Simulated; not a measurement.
# Bi2SbBrO4, r2SCAN: a self-consistent calculation at fixed positions

Program: an electronic-structure code (development build), plane waves with its own PAW datasets. The cell is a known structure type with other elements put in, at an estimated volume. It was generated, and needn't be a real material.

## Input

Lengths are in Å, energies in eV and positions fractional. Keys for the starting density, mixing and convergence are left out.

```yaml
crystal:
  lattice:
    - [3.950884, 0.0, 0.0]
    - [0.0, 3.950884, 0.0]
    - [0.0, 0.0, 9.262377]
  atoms:
    - { symbol: Bi, position: [0.5, 0.5, 0.7234] }
    - { symbol: Bi, position: [0.5, 0.5, 0.2766] }
    - { symbol: Sb, position: [0.0, 0.0, 0.0] }
    - { symbol: Br, position: [0.0, 0.0, 0.5] }
    - { symbol: O, position: [0.5, 0.0, 0.84] }
    - { symbol: O, position: [0.0, 0.5, 0.84] }
    - { symbol: O, position: [0.5, 0.0, 0.16] }
    - { symbol: O, position: [0.0, 0.5, 0.16] }
kpoints:
  mp_grid: { grid: [5, 5, 2], shift: [0.5, 0.5, 0.5] }
magnetization:
  spin_polarized: false
scf:
  occupations: { method: fermi_dirac }
  lower_state_search: "off"
hamiltonian:
  pseudopotentials: { kind: paw }
  xc: r2scan
basis:
  ecutwfc: 500
```

## Result

- Free energy: -36387.4351 eV per cell, -4548.4294 eV per atom (its zero depends on the PAW datasets)
- Energy extrapolated to zero smearing: -36387.4350 eV per cell
- Valence electrons: 76
- k-points at the start of the run: 6
- Spin: not polarised

Electrons near each atom are the smooth valence density's integral over a sphere (radii in Å: Bi 1.40, Sb 1.40, Br 1.40, O 0.95). The spheres may overlap, only waves up to 11 Å⁻¹ are summed, and the values aren't ionic charges.

| Atom | Electrons |
|---|---|
| Bi 1 | 12.67 |
| Bi 2 | 12.67 |
| Sb 3 | 12.67 |
| Br 4 | 6.10 |
| O 5 | 5.66 |
| O 6 | 5.66 |
| O 7 | 5.66 |
| O 8 | 5.66 |

Long-wave Fourier components of the smooth valence density, as its integral over the cell times exp(-iG·r), in electrons:

| h k l | d, Å | Re | Im |
|---|---|---|---|
| 0 0 1 | 9.262 | 15.5 | 0.00 |
| 0 0 2 | 4.631 | -13.5 | 0.00 |
| 0 1 0 | 3.951 | -4.85 | 0.00 |
| 1 0 0 | 3.951 | -4.85 | 0.00 |
| 0 1 1 | 3.634 | 9.38 | 0.00 |
| 0 1 -1 | 3.634 | 9.38 | 0.00 |
| 1 0 1 | 3.634 | 9.38 | 0.00 |
| 1 0 -1 | 3.634 | 9.38 | 0.00 |
| 0 0 3 | 3.087 | -4.53 | 0.00 |
| 0 1 2 | 3.006 | 26.5 | 0.00 |
| 0 1 -2 | 3.006 | 26.5 | 0.00 |
| 1 0 2 | 3.006 | 26.5 | 0.00 |
| 1 0 -2 | 3.006 | 26.5 | 0.00 |
| 1 1 0 | 2.794 | 8.00 | 0.00 |

This state isn't known to be the ground state.
